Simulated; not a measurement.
# Y2, r2SCAN: a self-consistent calculation at fixed positions

Program: an electronic-structure code (development build), plane waves with its own PAW datasets. The cell is a known structure type with other elements put in, at an estimated volume. It was generated, and needn't be a real material.

## Input

Lengths are in Å, energies in eV and positions fractional. Keys for the starting density, mixing and convergence are left out.

```yaml
crystal:
  lattice:
    - [1.82143, 3.154803, 0.0]
    - [-1.82143, 3.154803, 0.0]
    - [0.0, 0.0, 5.779181]
  atoms:
    - { symbol: "Y", position: [0.33333, 0.33334, 0.25] }
    - { symbol: "Y", position: [0.66666, 0.66667, 0.75] }
kpoints:
  mp_grid: { grid: [6, 6, 3], shift: [0.0, 0.0, 0.0] }
magnetization:
  spin_polarized: false
scf:
  occupations: { method: fermi_dirac }
  lower_state_search: "off"
hamiltonian:
  pseudopotentials: { kind: paw }
  xc: r2scan
basis:
  ecutwfc: 500
```

## Result

- Free energy: -7719.4678 eV per cell, -3859.7339 eV per atom (its zero depends on the PAW datasets)
- Energy extrapolated to zero smearing: -7719.4095 eV per cell
- Valence electrons: 22
- k-points at the start of the run: 14
- Spin: not polarised

Electrons near each atom are the smooth valence density's integral over a sphere (radii in Å: Y 1.40). The spheres may overlap, only waves up to 11 Å⁻¹ are summed, and the values aren't ionic charges.

| Atom | Electrons |
|---|---|
| Y 1 | 8.82 |
| Y 2 | 8.82 |

Long-wave Fourier components of the smooth valence density, as its integral over the cell times exp(-iG·r), in electrons:

| h k l | d, Å | Re | Im |
|---|---|---|---|
| 1 0 0 | 3.155 | -5.45 | 0.00 |
| 0 1 0 | 3.155 | -5.45 | 0.00 |
| 1 1 0 | 3.155 | -5.45 | 0.00 |
| 0 0 2 | 2.890 | -9.87 | 0.00 |
| 0 1 1 | 2.769 | -8.13 | 0.00 |
| 0 1 -1 | 2.769 | 8.13 | 0.00 |
| 1 0 1 | 2.769 | -8.13 | 0.00 |
| 1 0 -1 | 2.769 | 8.13 | 0.00 |
| 1 1 1 | 2.769 | 8.13 | 0.00 |
| 1 1 -1 | 2.769 | -8.13 | 0.00 |
| 0 1 2 | 2.131 | 3.34 | 0.00 |
| 0 1 -2 | 2.131 | 3.34 | 0.00 |
| 1 0 2 | 2.131 | 3.34 | 0.00 |
| 1 0 -2 | 2.131 | 3.34 | 0.00 |

This state isn't known to be the ground state.
